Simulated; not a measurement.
# I6Rb2Te, a composed functional: a self-consistent calculation at fixed positions

Program: an electronic-structure code (development build), plane waves with its own PAW datasets. The cell is a known structure type with other elements put in, at an estimated volume. It was generated, and needn't be a real material.

## Input

Lengths are in Å, energies in eV and positions fractional. Keys for the starting density, mixing and convergence are left out.

```yaml
crystal:
  lattice:
    - [0.0, 5.894866, 5.894866]
    - [5.894866, 0.0, 5.894866]
    - [5.894866, 5.894866, 0.0]
  atoms:
    - { symbol: I, position: [0.75, 0.25, 0.25] }
    - { symbol: I, position: [0.25, 0.75, 0.25] }
    - { symbol: I, position: [0.25, 0.75, 0.75] }
    - { symbol: I, position: [0.75, 0.25, 0.75] }
    - { symbol: I, position: [0.25, 0.25, 0.75] }
    - { symbol: I, position: [0.75, 0.75, 0.25] }
    - { symbol: Rb, position: [0.25, 0.25, 0.25] }
    - { symbol: Rb, position: [0.75, 0.75, 0.75] }
    - { symbol: Te, position: [0.0, 0.0, 0.0] }
kpoints:
  mp_grid: { grid: [3, 3, 3], shift: [0.0, 0.0, 0.0] }
magnetization:
  spin_polarized: false
scf:
  occupations: { method: methfessel_paxton, width: 0.0248 }
  lower_state_search: "off"
hamiltonian:
  pseudopotentials: { kind: paw }
  xc: { exchange: r2scan, correlation: pbe }
basis:
  ecutwfc: 500
```

## Result

- Free energy: -58723.3020 eV per cell, -6524.8113 eV per atom (its zero depends on the PAW datasets)
- Energy extrapolated to zero smearing: -58723.3020 eV per cell
- Valence electrons: 136
- k-points at the start of the run: 4
- Spin: not polarised

Electrons near each atom are the smooth valence density's integral over a sphere (radii in Å: I 1.40, Rb 1.40, Te 1.40). The spheres may overlap, only waves up to 11 Å⁻¹ are summed, and the values aren't ionic charges.

| Atom | Electrons |
|---|---|
| I 1 | 15.08 |
| I 2 | 15.08 |
| I 3 | 15.08 |
| I 4 | 15.08 |
| I 5 | 15.08 |
| I 6 | 15.08 |
| Rb 7 | 7.44 |
| Rb 8 | 7.44 |
| Te 9 | 13.76 |

Long-wave Fourier components of the smooth valence density, as its integral over the cell times exp(-iG·r), in electrons:

| h k l | d, Å | Re | Im |
|---|---|---|---|
| 0 0 1 | 6.807 | 14.0 | 0.00 |
| 0 1 0 | 6.807 | 14.0 | 0.00 |
| 1 0 0 | 6.807 | 14.0 | 0.00 |
| 1 1 1 | 6.807 | 14.0 | 0.00 |
| 0 1 1 | 5.895 | 28.6 | 0.00 |
| 1 0 1 | 5.895 | 28.6 | 0.00 |
| 1 1 0 | 5.895 | 28.6 | 0.00 |
| 0 1 -1 | 4.168 | -2.68 | 0.00 |
| 1 0 -1 | 4.168 | -2.68 | 0.00 |
| 1 1 2 | 4.168 | -2.68 | 0.00 |
| 1 2 1 | 4.168 | -2.68 | 0.00 |
| 1 -1 0 | 4.168 | -2.68 | 0.00 |
| 2 1 1 | 4.168 | -2.68 | 0.00 |
| 1 1 -1 | 3.555 | 10.5 | 0.00 |

This state isn't known to be the ground state.
